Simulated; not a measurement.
# GeSeAg3Zn3, PBE: a self-consistent calculation at fixed positions

Program: an electronic-structure code (development build), plane waves with its own PAW datasets. The cell is a stack of two films. It was generated, and needn't be a real material.

## Input

Lengths are in Å, energies in eV and positions fractional. Keys for the starting density, mixing and convergence are left out.

```yaml
crystal:
  lattice:
    - [3.497765, 0.003152, 0.035888]
    - [-0.003152, -3.449211, -0.019437]
    - [0.121339, 0.065717, 11.746542]
  atoms:
    - { symbol: Ge, position: [0.825357, 0.88389, 0.136444] }
    - { symbol: Se, position: [0.337561, 0.425352, 0.13603] }
    - { symbol: Ag, position: [0.025765, 0.945954, 0.453052] }
    - { symbol: Ag, position: [0.047352, 0.997625, 0.680098] }
    - { symbol: Ag, position: [0.99851, 0.892462, 0.914646] }
    - { symbol: Zn, position: [0.504059, 0.447775, 0.365045] }
    - { symbol: Zn, position: [0.49889, 0.414856, 0.576804] }
    - { symbol: Zn, position: [0.518639, 0.409212, 0.798379] }
kpoints:
  mp_grid: { grid: [5, 5, 2], shift: [0.5, 0.5, 0.5] }
magnetization:
  spin_polarized: false
scf:
  occupations: { method: fermi_dirac }
  lower_state_search: "off"
hamiltonian:
  pseudopotentials: { kind: paw }
  xc: pbe
basis:
  ecutwfc: 420
```

## Result

- Free energy: -42490.7954 eV per cell, -5311.3494 eV per atom (its zero depends on the PAW datasets)
- Energy extrapolated to zero smearing: -42490.7412 eV per cell
- Valence electrons: 123
- k-points at the start of the run: 25
- Spin: not polarised

Electrons near each atom are the smooth valence density's integral over a sphere (radii in Å: Ge 1.40, Se 1.40, Ag 1.40, Zn 1.40). The spheres may overlap, only waves up to 11 Å⁻¹ are summed, and the values aren't ionic charges.

| Atom | Electrons |
|---|---|
| Ge 1 | 13.17 |
| Se 2 | 15.28 |
| Ag 3 | 18.16 |
| Ag 4 | 18.22 |
| Ag 5 | 18.01 |
| Zn 6 | 11.22 |
| Zn 7 | 11.39 |
| Zn 8 | 11.21 |

Long-wave Fourier components of the smooth valence density, as its integral over the cell times exp(-iG·r), in electrons:

| h k l | d, Å | Re | Im |
|---|---|---|---|
| 0 0 1 | 11.744 | -5.10 | 6.57 |
| 0 0 2 | 5.872 | 3.56 | -7.17 |
| 0 0 3 | 3.915 | -16.1 | -14.8 |
| 1 0 0 | 3.497 | 12.3 | -5.78 |
| 0 1 0 | 3.449 | 10.9 | 2.61 |
| 1 0 1 | 3.371 | 5.09 | 13.6 |
| 1 0 -1 | 3.333 | 2.01 | -6.25 |
| 0 1 -1 | 3.319 | -3.13 | -3.16 |
| 0 1 1 | 3.299 | 2.00 | 19.8 |
| 1 0 2 | 3.032 | 8.62 | 3.82 |
| 0 1 -2 | 2.989 | 15.4 | 6.46 |
| 1 0 -2 | 2.978 | 15.2 | -3.85 |
| 0 1 2 | 2.959 | 3.56 | 10.5 |
| 0 0 4 | 2.936 | -31.7 | 22.1 |

This state isn't known to be the ground state.
